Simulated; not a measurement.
# Te2Be2Na2, a composed functional: a self-consistent calculation at fixed positions

Program: an electronic-structure code (development build), plane waves with its own PAW datasets. The cell is disordered. It was generated, and needn't be a real material.

## Input

Lengths are in Å, energies in eV and positions fractional. Keys for the starting density, mixing and convergence are left out.

```yaml
crystal:
  lattice:
    - [4.70333, -0.121542, 0.179717]
    - [0.23125, 6.120417, 0.181426]
    - [0.473895, -0.058796, 5.982749]
  atoms:
    - { symbol: Te, position: [0.273511, 0.698565, 0.529013] }
    - { symbol: Te, position: [0.669857, 0.270371, 0.696237] }
    - { symbol: Be, position: [0.14497, 0.039503, 0.835066] }
    - { symbol: Be, position: [0.857746, 0.970942, 0.356252] }
    - { symbol: Na, position: [0.62421, 0.749915, 0.972058] }
    - { symbol: Na, position: [0.372434, 0.255491, 0.223922] }
kpoints:
  mp_grid: { grid: [4, 3, 3], shift: [0.5, 0.5, 0.0] }
magnetization:
  spin_polarized: false
scf:
  occupations: { method: fermi_dirac }
  lower_state_search: "off"
hamiltonian:
  pseudopotentials: { kind: paw }
  xc: { exchange: b88, correlation: lda }
basis:
  ecutwfc: 420
```

## Result

- Free energy: -17313.5924 eV per cell, -2885.5987 eV per atom (its zero depends on the PAW datasets)
- Energy extrapolated to zero smearing: -17313.5749 eV per cell
- Valence electrons: 54
- k-points at the start of the run: 18
- Spin: not polarised

Electrons near each atom are the smooth valence density's integral over a sphere (radii in Å: Te 1.40, Be 1.31, Na 1.40). The spheres may overlap, only waves up to 11 Å⁻¹ are summed, and the values aren't ionic charges.

| Atom | Electrons |
|---|---|
| Te 1 | 14.11 |
| Te 2 | 14.12 |
| Be 3 | 1.26 |
| Be 4 | 1.25 |
| Na 5 | 8.18 |
| Na 6 | 8.20 |

Long-wave Fourier components of the smooth valence density, as its integral over the cell times exp(-iG·r), in electrons:

| h k l | d, Å | Re | Im |
|---|---|---|---|
| 0 1 0 | 6.126 | -3.52 | -0.66 |
| 0 0 1 | 5.959 | -9.05 | 9.05 |
| 1 0 0 | 4.676 | -17.2 | -1.55 |
| 0 1 1 | 4.318 | 5.32 | -3.50 |
| 0 1 -1 | 4.226 | 3.39 | 0.52 |
| 1 0 1 | 3.907 | -14.7 | 9.77 |
| 1 1 0 | 3.736 | 12.2 | 6.09 |
| 1 -1 0 | 3.698 | -7.34 | -1.21 |
| 1 0 -1 | 3.486 | 9.44 | 12.0 |
| 1 1 1 | 3.329 | -15.8 | 6.99 |
| 1 -1 1 | 3.261 | 17.2 | -12.4 |
| 0 2 0 | 3.063 | -29.4 | -2.98 |
| 1 -1 -1 | 3.036 | 16.6 | 14.1 |
| 1 1 -1 | 3.024 | -20.1 | -20.8 |

This state isn't known to be the ground state.
